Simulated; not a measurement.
# ZrB12, a composed functional: a self-consistent calculation at fixed positions

Program: an electronic-structure code (development build), plane waves with its own PAW datasets. The cell is a known structure type with other elements put in, at an estimated volume, with no exact symmetry. It was generated, and needn't be a real material.

## Input

Lengths are in Å, energies in eV and positions fractional. Keys for the starting density, mixing and convergence are left out.

```yaml
crystal:
  lattice:
    - [0.13158377, 3.91835022, 3.91692685]
    - [3.84647906, 0.16585029, 3.88266033]
    - [3.82001875, 3.85762441, 0.19230959]
  atoms:
    - { symbol: Zr, position: [0.013862, 0.004808, 0.999463] }
    - { symbol: B, position: [0.841317, 0.461883, 0.476869] }
    - { symbol: B, position: [0.890623, 0.510954, 0.127777] }
    - { symbol: B, position: [0.458594, 0.831354, 0.161563] }
    - { symbol: B, position: [0.500504, 0.85314, 0.503224] }
    - { symbol: B, position: [0.151543, 0.457937, 0.513684] }
    - { symbol: B, position: [0.451346, 0.180963, 0.526304] }
    - { symbol: B, position: [0.520291, 0.134814, 0.863659] }
    - { symbol: B, position: [0.172697, 0.480675, 0.840323] }
    - { symbol: B, position: [0.167241, 0.867527, 0.518062] }
    - { symbol: B, position: [0.473885, 0.494309, 0.862946] }
    - { symbol: B, position: [0.489166, 0.46463, 0.185442] }
    - { symbol: B, position: [0.815038, 0.180252, 0.470433] }
kpoints:
  mp_grid: { grid: [4, 4, 4], shift: [0.0, 0.5, 0.0] }
magnetization:
  spin_polarized: false
scf:
  occupations: { method: fermi_dirac }
  lower_state_search: "off"
hamiltonian:
  pseudopotentials: { kind: paw }
  xc: { exchange: { rpw86: 0.75, b88: 0.25 }, correlation: pbe }
basis:
  ecutwfc: 420
```

## Result

- Free energy: -6111.2676 eV per cell, -470.0975 eV per atom (its zero depends on the PAW datasets)
- Energy extrapolated to zero smearing: -6111.2381 eV per cell
- Valence electrons: 48
- k-points at the start of the run: 32
- Spin: not polarised

Electrons near each atom are the smooth valence density's integral over a sphere (radii in Å: Zr 1.40, B 1.15). The spheres may overlap, only waves up to 11 Å⁻¹ are summed, and the values aren't ionic charges.

| Atom | Electrons |
|---|---|
| Zr 1 | 9.95 |
| B 2 | 3.38 |
| B 3 | 3.47 |
| B 4 | 3.30 |
| B 5 | 3.15 |
| B 6 | 3.37 |
| B 7 | 3.71 |
| B 8 | 3.34 |
| B 9 | 3.56 |
| B 10 | 3.17 |
| B 11 | 3.24 |
| B 12 | 3.39 |
| B 13 | 3.41 |

Long-wave Fourier components of the smooth valence density, as its integral over the cell times exp(-iG·r), in electrons:

| h k l | d, Å | Re | Im |
|---|---|---|---|
| 1 1 1 | 4.566 | 2.67 | -0.14 |
| 1 0 0 | 4.360 | 2.70 | -2.51 |
| 0 1 0 | 4.310 | 2.71 | -2.25 |
| 0 0 1 | 4.269 | 3.01 | -0.10 |
| 1 0 1 | 3.799 | 7.28 | -0.86 |
| 1 1 0 | 3.796 | 5.95 | -0.84 |
| 0 1 1 | 3.764 | 6.10 | 1.38 |
| 2 1 1 | 2.768 | 1.02 | -0.97 |
| 1 2 1 | 2.729 | 1.32 | -1.63 |
| 1 1 2 | 2.709 | 1.14 | -0.71 |
| 1 -1 0 | 2.640 | 1.14 | -0.12 |
| 1 0 -1 | 2.620 | 1.62 | -0.35 |
| 0 1 -1 | 2.610 | 1.65 | 0.33 |
| 2 2 1 | 2.358 | 6.38 | -0.12 |

This state isn't known to be the ground state.
